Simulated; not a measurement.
# CaMg2Bi2, PBE: a self-consistent calculation at fixed positions

Program: an electronic-structure code (development build), plane waves with its own PAW datasets. The cell is strained, with displaced atoms. It was generated, and needn't be a real material.

## Input

Lengths are in Å, energies in eV and positions fractional. Keys for the starting density, mixing and convergence are left out.

```yaml
crystal:
  lattice:
    - [4.665249, 0.144688, 0.112255]
    - [-2.207321, 4.201624, -0.143103]
    - [0.181829, -0.162675, 7.515817]
  atoms:
    - { symbol: Ca, position: [0.997069, 0.996336, 0.997751] }
    - { symbol: Mg, position: [0.349656, 0.673545, 0.629783] }
    - { symbol: Mg, position: [0.675844, 0.350605, 0.372218] }
    - { symbol: Bi, position: [0.31552, 0.667333, 0.232145] }
    - { symbol: Bi, position: [0.678399, 0.346867, 0.759736] }
kpoints:
  mp_grid: { grid: [4, 4, 3], shift: [0.5, 0.5, 0.0] }
magnetization:
  spin_polarized: false
scf:
  occupations: { method: fermi_dirac }
  lower_state_search: "off"
hamiltonian:
  pseudopotentials: { kind: paw }
  xc: pbe
basis:
  ecutwfc: 420
```

## Result

- Free energy: -30460.2162 eV per cell, -6092.0432 eV per atom (its zero depends on the PAW datasets)
- Energy extrapolated to zero smearing: -30460.2136 eV per cell
- Valence electrons: 60
- k-points at the start of the run: 24
- Spin: not polarised

Electrons near each atom are the smooth valence density's integral over a sphere (radii in Å: Ca 1.40, Mg 1.40, Bi 1.40). The spheres may overlap, only waves up to 11 Å⁻¹ are summed, and the values aren't ionic charges.

| Atom | Electrons |
|---|---|
| Ca 1 | 8.39 |
| Mg 2 | 8.86 |
| Mg 3 | 8.86 |
| Bi 4 | 13.03 |
| Bi 5 | 13.04 |

Long-wave Fourier components of the smooth valence density, as its integral over the cell times exp(-iG·r), in electrons:

| h k l | d, Å | Re | Im |
|---|---|---|---|
| 0 0 1 | 7.504 | -1.63 | 0.25 |
| 0 1 0 | 4.265 | -12.9 | 1.32 |
| 1 0 0 | 4.197 | -10.2 | 0.62 |
| 1 -1 0 | 3.984 | -11.4 | -0.72 |
| 0 1 -1 | 3.780 | 4.19 | 0.24 |
| 0 0 2 | 3.752 | -13.4 | -0.79 |
| 1 0 1 | 3.700 | 3.16 | -1.90 |
| 0 1 1 | 3.639 | 17.8 | 0.26 |
| 1 0 -1 | 3.627 | 19.0 | 0.22 |
| 1 -1 1 | 3.615 | 16.2 | 1.45 |
| 1 -1 -1 | 3.429 | 4.48 | -0.70 |
| 0 1 -2 | 2.881 | -0.22 | 0.14 |
| 1 0 2 | 2.830 | -2.28 | 1.58 |
| 1 -1 2 | 2.822 | 27.7 | 1.06 |

This state isn't known to be the ground state.
